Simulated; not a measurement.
# Ru8SnFe6, PBE: a self-consistent calculation at fixed positions

Program: an electronic-structure code (development build), plane waves with its own PAW datasets. The system is an isolated atom, molecule or cluster in a periodic box.

## Input

Lengths are in Å, energies in eV and positions fractional. Keys for the starting density, mixing and convergence are left out.

```yaml
crystal:
  lattice:
    - [13.428944, 0.0, 0.0]
    - [0.0, 13.428944, 0.0]
    - [0.0, 0.0, 13.428944]
  atoms:
    - { symbol: Ru, position: [0.610496385, 0.389503615, 0.389503615] }
    - { symbol: Ru, position: [0.389503615, 0.610496385, 0.389503615] }
    - { symbol: Ru, position: [0.389503615, 0.389503615, 0.610496385] }
    - { symbol: Sn, position: [0.5, 0.5, 0.5] }
    - { symbol: Ru, position: [0.389503615, 0.389503615, 0.389503615] }
    - { symbol: Ru, position: [0.610496385, 0.610496385, 0.610496385] }
    - { symbol: Fe, position: [0.5, 0.5, 0.27900723] }
    - { symbol: Ru, position: [0.610496385, 0.610496385, 0.389503615] }
    - { symbol: Fe, position: [0.5, 0.27900723, 0.5] }
    - { symbol: Ru, position: [0.610496385, 0.389503615, 0.610496385] }
    - { symbol: Fe, position: [0.72099277, 0.5, 0.5] }
    - { symbol: Fe, position: [0.27900723, 0.5, 0.5] }
    - { symbol: Ru, position: [0.389503615, 0.610496385, 0.610496385] }
    - { symbol: Fe, position: [0.5, 0.72099277, 0.5] }
    - { symbol: Fe, position: [0.5, 0.5, 0.72099277] }
kpoints:
  mp_grid: { grid: [1, 1, 1], shift: [0.0, 0.0, 0.0] }
magnetization:
  spin_polarized: false
scf:
  occupations: { method: cold, width: 0.1168 }
  lower_state_search: "off"
hamiltonian:
  pseudopotentials: { kind: paw }
  xc: pbe
basis:
  ecutwfc: 420
```

## Result

- Free energy: -79894.6313 eV per cell, -5326.3088 eV per atom (its zero depends on the PAW datasets)
- Energy extrapolated to zero smearing: -79894.6500 eV per cell
- Valence electrons: 238
- k-points at the start of the run: 1
- Spin: not polarised

Electrons near each atom are the smooth valence density's integral over a sphere (radii in Å: Ru 1.40, Sn 1.40, Fe 1.40). The spheres may overlap, only waves up to 11 Å⁻¹ are summed, and the values aren't ionic charges.

| Atom | Electrons |
|---|---|
| Ru 1 | 14.94 |
| Ru 2 | 14.94 |
| Ru 3 | 14.94 |
| Sn 4 | 12.94 |
| Ru 5 | 14.94 |
| Ru 6 | 14.94 |
| Fe 7 | 15.39 |
| Ru 8 | 14.94 |
| Fe 9 | 15.39 |
| Ru 10 | 14.94 |
| Fe 11 | 15.39 |
| Fe 12 | 15.39 |
| Ru 13 | 14.94 |
| Fe 14 | 15.39 |
| Fe 15 | 15.39 |

Long-wave Fourier components of the smooth valence density, as its integral over the cell times exp(-iG·r), in electrons:

| h k l | d, Å | Re | Im |
|---|---|---|---|
| 0 0 1 | 13.429 | -178 | 0.00 |
| 0 1 0 | 13.429 | -178 | 0.00 |
| 1 0 0 | 13.429 | -178 | 0.00 |
| 0 1 1 | 9.496 | 127 | 0.00 |
| 0 1 -1 | 9.496 | 127 | 0.00 |
| 1 0 1 | 9.496 | 127 | 0.00 |
| 1 0 -1 | 9.496 | 127 | 0.00 |
| 1 1 0 | 9.496 | 127 | 0.00 |
| 1 -1 0 | 9.496 | 127 | 0.00 |
| 1 1 1 | 7.753 | -82.8 | 0.00 |
| 1 1 -1 | 7.753 | -82.8 | 0.00 |
| 1 -1 1 | 7.753 | -82.8 | 0.00 |
| 1 -1 -1 | 7.753 | -82.8 | 0.00 |
| 0 0 2 | 6.715 | 64.8 | 0.00 |

This state isn't known to be the ground state.
